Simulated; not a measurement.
# Ho4F12, r2SCAN: a self-consistent calculation at fixed positions

Program: an electronic-structure code (development build), plane waves with its own PAW datasets. The cell matches entry 1530593 of the Crystallography Open Database, at 0.990 times its volume per atom.

## Input

Lengths are in Å, energies in eV and positions fractional. Keys for the starting density, mixing and convergence are left out.

```yaml
crystal:
  lattice:
    - [6.38334997, 0.0, 0.0]
    - [0.0, 6.85283121, 0.0]
    - [0.0, 0.0, 4.36487969]
  atoms:
    - { symbol: Ho, position: [0.367, 0.25, 0.059] }
    - { symbol: Ho, position: [0.133, 0.75, 0.559] }
    - { symbol: Ho, position: [0.867, 0.25, 0.441] }
    - { symbol: Ho, position: [0.633, 0.75, 0.941] }
    - { symbol: F, position: [0.525, 0.25, 0.584] }
    - { symbol: F, position: [0.975, 0.75, 0.084] }
    - { symbol: F, position: [0.025, 0.25, 0.916] }
    - { symbol: F, position: [0.475, 0.75, 0.416] }
    - { symbol: F, position: [0.166, 0.066, 0.377] }
    - { symbol: F, position: [0.334, 0.934, 0.877] }
    - { symbol: F, position: [0.666, 0.434, 0.123] }
    - { symbol: F, position: [0.834, 0.566, 0.623] }
    - { symbol: F, position: [0.834, 0.934, 0.623] }
    - { symbol: F, position: [0.666, 0.066, 0.123] }
    - { symbol: F, position: [0.334, 0.566, 0.877] }
    - { symbol: F, position: [0.166, 0.434, 0.377] }
kpoints:
  mp_grid: { grid: [3, 3, 4], shift: [0.5, 0.0, 0.0] }
magnetization:
  spin_polarized: false
scf:
  occupations: { method: fermi_dirac }
  lower_state_search: standard
hamiltonian:
  pseudopotentials: { kind: paw }
  xc: r2scan
basis:
  ecutwfc: 500
```

## Result

- Free energy: -55060.7426 eV per cell, -3441.2964 eV per atom (its zero depends on the PAW datasets)
- Energy extrapolated to zero smearing: -55059.9959 eV per cell
- Valence electrons: 168
- k-points at the start of the run: 12
- Spin: not polarised

Electrons near each atom are the smooth valence density's integral over a sphere (radii in Å: Ho 1.40, F 0.96). The spheres may overlap, only waves up to 11 Å⁻¹ are summed, and the values aren't ionic charges.

| Atom | Electrons |
|---|---|
| Ho 1 | 18.77 |
| Ho 2 | 18.77 |
| Ho 3 | 18.77 |
| Ho 4 | 18.77 |
| F 5 | 6.77 |
| F 6 | 6.77 |
| F 7 | 6.77 |
| F 8 | 6.77 |
| F 9 | 6.79 |
| F 10 | 6.79 |
| F 11 | 6.79 |
| F 12 | 6.79 |
| F 13 | 6.79 |
| F 14 | 6.79 |
| F 15 | 6.79 |
| F 16 | 6.79 |

Long-wave Fourier components of the smooth valence density, as its integral over the cell times exp(-iG·r), in electrons:

| h k l | d, Å | Re | Im |
|---|---|---|---|
| 0 1 1 | 3.682 | -23.3 | 0.00 |
| 0 1 -1 | 3.682 | 23.3 | 0.00 |
| 1 0 1 | 3.603 | -34.1 | 0.00 |
| 1 0 -1 | 3.603 | -34.1 | 0.00 |
| 0 2 0 | 3.426 | -49.8 | 0.00 |
| 2 0 0 | 3.192 | -6.34 | 0.00 |
| 1 1 1 | 3.189 | -30.3 | 0.00 |
| 1 1 -1 | 3.189 | -30.3 | 0.00 |
| 1 -1 1 | 3.189 | 30.3 | 0.00 |
| 1 -1 -1 | 3.189 | 30.3 | 0.00 |
| 2 1 0 | 2.893 | 30.1 | 0.00 |
| 2 -1 0 | 2.893 | -30.1 | 0.00 |
| 2 0 1 | 2.576 | -4.11 | 0.00 |
| 2 0 -1 | 2.576 | 4.11 | 0.00 |

This state isn't known to be the ground state.
